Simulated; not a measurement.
# AgTe2Fe, a composed functional: a self-consistent calculation at fixed positions

Program: an electronic-structure code (development build), plane waves with its own PAW datasets. The cell is a known structure type with other elements put in, then strained and with its atoms displaced. It was generated, and needn't be a real material.

## Input

Lengths are in Å, energies in eV and positions fractional. Keys for the starting density, mixing and convergence are left out.

```yaml
crystal:
  lattice:
    - [1.152381, -4.020637, 0.007908]
    - [1.135017, -1.839739, -3.555436]
    - [7.35195, -0.027618, 0.01972]
  atoms:
    - { symbol: Ag, position: [0.463349, 0.502608, 0.520574] }
    - { symbol: Te, position: [0.80071, 0.720726, 0.786026] }
    - { symbol: Te, position: [0.170322, 0.369183, 0.226751] }
    - { symbol: Fe, position: [0.022392, 0.03755, 0.995392] }
kpoints:
  mp_grid: { grid: [5, 5, 3], shift: [0.0, 0.0, 0.5] }
magnetization:
  spin_polarized: false
scf:
  occupations: { method: cold, width: 0.0374 }
  lower_state_search: "off"
hamiltonian:
  pseudopotentials: { kind: paw }
  xc: { exchange: r2scan, correlation: pbe }
basis:
  ecutwfc: 500
```

## Result

- Free energy: -26075.8378 eV per cell, -6518.9594 eV per atom (its zero depends on the PAW datasets)
- Energy extrapolated to zero smearing: -26075.8381 eV per cell
- Valence electrons: 67
- k-points at the start of the run: 38
- Spin: not polarised

Electrons near each atom are the smooth valence density's integral over a sphere (radii in Å: Ag 1.40, Te 1.40, Fe 1.40). The spheres may overlap, only waves up to 11 Å⁻¹ are summed, and the values aren't ionic charges.

| Atom | Electrons |
|---|---|
| Ag 1 | 17.88 |
| Te 2 | 14.09 |
| Te 3 | 14.03 |
| Fe 4 | 15.21 |

Long-wave Fourier components of the smooth valence density, as its integral over the cell times exp(-iG·r), in electrons:

| h k l | d, Å | Re | Im |
|---|---|---|---|
| 0 0 1 | 6.969 | 2.85 | 2.46 |
| 1 0 0 | 3.572 | 7.17 | -4.21 |
| 0 1 0 | 3.561 | -11.2 | 0.03 |
| 1 1 1 | 3.553 | -5.01 | -4.80 |
| 0 0 2 | 3.485 | 6.12 | -1.25 |
| 1 0 1 | 3.427 | 8.58 | -0.86 |
| 1 1 0 | 3.423 | 4.38 | 2.39 |
| 0 1 1 | 3.398 | 6.60 | 1.83 |
| 0 1 -1 | 2.984 | 37.8 | -5.06 |
| 1 0 -1 | 2.978 | 40.9 | 4.85 |
| 1 1 2 | 2.958 | 40.1 | -8.80 |
| 1 1 -1 | 2.746 | -5.30 | -7.65 |
| 1 0 2 | 2.741 | -13.3 | -0.71 |
| 0 1 2 | 2.717 | 0.81 | 0.71 |

This state isn't known to be the ground state.
